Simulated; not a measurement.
# NiAg2Sn2, PBE: a self-consistent calculation at fixed positions

Program: an electronic-structure code (development build), plane waves with its own PAW datasets. The cell is a known structure type with other elements put in, then strained and with its atoms displaced. It was generated, and needn't be a real material.

## Input

Lengths are in Å, energies in eV and positions fractional. Keys for the starting density, mixing and convergence are left out.

```yaml
crystal:
  lattice:
    - [-0.026293, 4.506769, 0.008883]
    - [4.505828, -0.026293, -0.012334]
    - [2.25432, 2.229758, -5.308952]
  atoms:
    - { symbol: Ni, position: [0.960032, 0.025938, 0.980357] }
    - { symbol: Ag, position: [0.735566, 0.253367, 0.480657] }
    - { symbol: Ag, position: [0.274424, 0.788545, 0.455401] }
    - { symbol: Sn, position: [0.31037, 0.370177, 0.239921] }
    - { symbol: Sn, position: [0.597863, 0.59006, 0.775956] }
kpoints:
  mp_grid: { grid: [4, 4, 4], shift: [0.0, 0.0, 0.0] }
magnetization:
  spin_polarized: false
scf:
  occupations: { method: fermi_dirac }
  lower_state_search: "off"
hamiltonian:
  pseudopotentials: { kind: paw }
  xc: pbe
basis:
  ecutwfc: 420
```

## Result

- Free energy: -33065.2678 eV per cell, -6613.0536 eV per atom (its zero depends on the PAW datasets)
- Energy extrapolated to zero smearing: -33065.2065 eV per cell
- Valence electrons: 84
- k-points at the start of the run: 36
- Spin: not polarised

Electrons near each atom are the smooth valence density's integral over a sphere (radii in Å: Ni 1.38, Ag 1.40, Sn 1.40). The spheres may overlap, only waves up to 11 Å⁻¹ are summed, and the values aren't ionic charges.

| Atom | Electrons |
|---|---|
| Ni 1 | 16.94 |
| Ag 2 | 18.23 |
| Ag 3 | 18.23 |
| Sn 4 | 12.64 |
| Sn 5 | 12.39 |

Long-wave Fourier components of the smooth valence density, as its integral over the cell times exp(-iG·r), in electrons:

| h k l | d, Å | Re | Im |
|---|---|---|---|
| 0 0 1 | 5.307 | -13.4 | -4.69 |
| 0 1 1 | 4.155 | -0.26 | -1.79 |
| 1 0 0 | 4.154 | -0.92 | 0.35 |
| 1 0 1 | 4.142 | -1.31 | 1.75 |
| 0 1 0 | 4.139 | 2.87 | -4.90 |
| 1 -1 0 | 3.205 | 3.14 | 5.76 |
| 1 1 1 | 3.168 | 3.54 | 7.98 |
| 0 1 2 | 2.790 | 21.2 | 1.03 |
| 1 0 -1 | 2.788 | 27.8 | 4.15 |
| 1 0 2 | 2.778 | 18.6 | 7.81 |
| 0 1 -1 | 2.775 | 16.4 | -0.81 |
| 1 -1 -1 | 2.752 | 34.3 | 1.08 |
| 1 -1 1 | 2.736 | 38.2 | 14.1 |
| 1 1 2 | 2.721 | 38.3 | 10.8 |

This state isn't known to be the ground state.
